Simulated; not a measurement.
# Ba3NiTa2F9, PBE: a self-consistent calculation at fixed positions

Program: an electronic-structure code (development build), plane waves with its own PAW datasets. The cell is a known structure type with other elements put in, then strained and with its atoms displaced. It was generated, and needn't be a real material.

## Input

Lengths are in Å, energies in eV and positions fractional. Keys for the starting density, mixing and convergence are left out.

```yaml
crystal:
  lattice:
    - [5.797507, -0.003096, -0.063073]
    - [-2.90143, 5.050018, -0.058871]
    - [-0.077536, -0.128332, 7.106326]
  atoms:
    - { symbol: Ba, position: [0.328953, 0.649517, 0.67718] }
    - { symbol: Ba, position: [0.673263, 0.337945, 0.338504] }
    - { symbol: Ba, position: [0.984162, 0.982762, 0.00967] }
    - { symbol: Ni, position: [0.006163, 0.994789, 0.482516] }
    - { symbol: Ta, position: [0.332796, 0.681473, 0.180801] }
    - { symbol: Ta, position: [0.692441, 0.342893, 0.822217] }
    - { symbol: F, position: [0.507346, 0.025253, 0.012709] }
    - { symbol: F, position: [0.983161, 0.525274, 0.003607] }
    - { symbol: F, position: [0.513752, 0.501414, 0.997822] }
    - { symbol: F, position: [0.186421, 0.344548, 0.318089] }
    - { symbol: F, position: [0.651857, 0.819364, 0.318092] }
    - { symbol: F, position: [0.136742, 0.811628, 0.314183] }
    - { symbol: F, position: [0.363287, 0.170206, 0.675347] }
    - { symbol: F, position: [0.831887, 0.642625, 0.671172] }
    - { symbol: F, position: [0.823932, 0.198096, 0.672799] }
kpoints:
  mp_grid: { grid: [4, 4, 3], shift: [0.5, 0.5, 0.0] }
magnetization:
  spin_polarized: false
scf:
  occupations: { method: fermi_dirac }
  lower_state_search: "off"
hamiltonian:
  pseudopotentials: { kind: paw }
  xc: pbe
basis:
  ecutwfc: 420
```

## Result

- Free energy: -50826.8471 eV per cell, -3388.4565 eV per atom (its zero depends on the PAW datasets)
- Energy extrapolated to zero smearing: -50826.6263 eV per cell
- Valence electrons: 137
- k-points at the start of the run: 24
- Spin: not polarised

Electrons near each atom are the smooth valence density's integral over a sphere (radii in Å: Ba 1.40, Ni 1.38, Ta 1.40, F 0.96). The spheres may overlap, only waves up to 11 Å⁻¹ are summed, and the values aren't ionic charges.

| Atom | Electrons |
|---|---|
| Ba 1 | 7.49 |
| Ba 2 | 7.46 |
| Ba 3 | 7.49 |
| Ni 4 | 17.62 |
| Ta 5 | 12.16 |
| Ta 6 | 12.79 |
| F 7 | 6.76 |
| F 8 | 6.84 |
| F 9 | 6.76 |
| F 10 | 6.77 |
| F 11 | 6.84 |
| F 12 | 6.83 |
| F 13 | 6.79 |
| F 14 | 6.81 |
| F 15 | 6.90 |

Long-wave Fourier components of the smooth valence density, as its integral over the cell times exp(-iG·r), in electrons:

| h k l | d, Å | Re | Im |
|---|---|---|---|
| 0 0 1 | 7.102 | -4.47 | -3.23 |
| 0 1 0 | 5.046 | 2.07 | 1.56 |
| 1 -1 0 | 5.030 | 2.70 | -5.81 |
| 1 0 0 | 5.023 | 6.50 | 3.04 |
| 0 1 -1 | 4.185 | -35.3 | 5.62 |
| 1 0 -1 | 4.174 | -2.52 | 3.54 |
| 1 -1 -1 | 4.107 | -34.5 | 3.73 |
| 1 -1 1 | 4.103 | -4.22 | -4.50 |
| 0 1 1 | 4.045 | -0.56 | -3.08 |
| 1 0 1 | 4.031 | -35.1 | -0.22 |
| 0 0 2 | 3.551 | 0.11 | 1.01 |
| 0 1 -2 | 2.954 | 10.6 | -1.54 |
| 1 0 -2 | 2.951 | 19.9 | -2.16 |
| 1 -2 0 | 2.912 | 20.2 | -1.90 |

This state isn't known to be the ground state.
